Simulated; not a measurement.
# EuMn2O4, a composed functional: a self-consistent calculation at fixed positions

Program: an electronic-structure code (development build), plane waves with its own PAW datasets. The cell is a known structure type with other elements put in, at an estimated volume. It was generated, and needn't be a real material.

## Input

Lengths are in Å, energies in eV and positions fractional. Keys for the starting density, mixing and convergence are left out.

```yaml
crystal:
  lattice:
    - [3.59298589, 0.0, 0.0]
    - [-1.79649245, 3.11161993, 0.0]
    - [0.0, -2.07440997, 8.79989062]
  atoms:
    - { symbol: Eu, position: [0.0, 0.0, 0.0] }
    - { symbol: Mn, position: [0.21518, 0.43036, 0.64554] }
    - { symbol: Mn, position: [0.78482, 0.56964, 0.35446] }
    - { symbol: O, position: [0.1281, 0.2562, 0.3843] }
    - { symbol: O, position: [0.8719, 0.7438, 0.6157] }
    - { symbol: O, position: [0.2926, 0.5852, 0.8778] }
    - { symbol: O, position: [0.7074, 0.4148, 0.1222] }
kpoints:
  mp_grid: { grid: [6, 6, 2], shift: [0.0, 0.0, 0.5] }
magnetization:
  spin_polarized: false
scf:
  occupations: { method: gaussian, width: 0.1042 }
  lower_state_search: "off"
hamiltonian:
  pseudopotentials: { kind: paw }
  xc: { exchange: { rpw86: 0.81, rpbe: 0.19 }, correlation: pbesol }
basis:
  ecutwfc: 420
```

## Result

- Free energy: -18968.8955 eV per cell, -2709.8422 eV per atom (its zero depends on the PAW datasets)
- Energy extrapolated to zero smearing: -18968.8398 eV per cell
- Valence electrons: 71
- k-points at the start of the run: 21
- Spin: not polarised

Electrons near each atom are the smooth valence density's integral over a sphere (radii in Å: Eu 1.40, Mn 1.40, O 0.95). The spheres may overlap, only waves up to 11 Å⁻¹ are summed, and the values aren't ionic charges.

| Atom | Electrons |
|---|---|
| Eu 1 | 14.83 |
| Mn 2 | 14.33 |
| Mn 3 | 14.33 |
| O 4 | 5.57 |
| O 5 | 5.57 |
| O 6 | 5.67 |
| O 7 | 5.67 |

Long-wave Fourier components of the smooth valence density, as its integral over the cell times exp(-iG·r), in electrons:

| h k l | d, Å | Re | Im |
|---|---|---|---|
| 0 0 1 | 8.800 | -2.02 | 0.00 |
| 0 0 2 | 4.400 | 7.87 | 0.00 |
| 1 -1 0 | 3.090 | 18.3 | 0.00 |
| 0 1 -1 | 3.090 | 18.3 | 0.00 |
| 1 0 0 | 3.090 | 18.3 | 0.00 |
| 0 1 0 | 3.029 | -17.4 | 0.00 |
| 1 0 -1 | 3.029 | -17.4 | 0.00 |
| 1 -1 1 | 3.029 | -17.4 | 0.00 |
| 0 0 3 | 2.933 | 27.2 | 0.00 |
| 1 -1 -1 | 2.814 | 17.4 | 0.00 |
| 0 1 -2 | 2.814 | 17.4 | 0.00 |
| 1 0 1 | 2.814 | 17.4 | 0.00 |
| 0 1 1 | 2.681 | 12.3 | 0.00 |
| 1 0 -2 | 2.681 | 12.3 | 0.00 |

A later search on this cell and these settings reached a state 2.6 meV per atom lower, so the state above isn't the ground state.
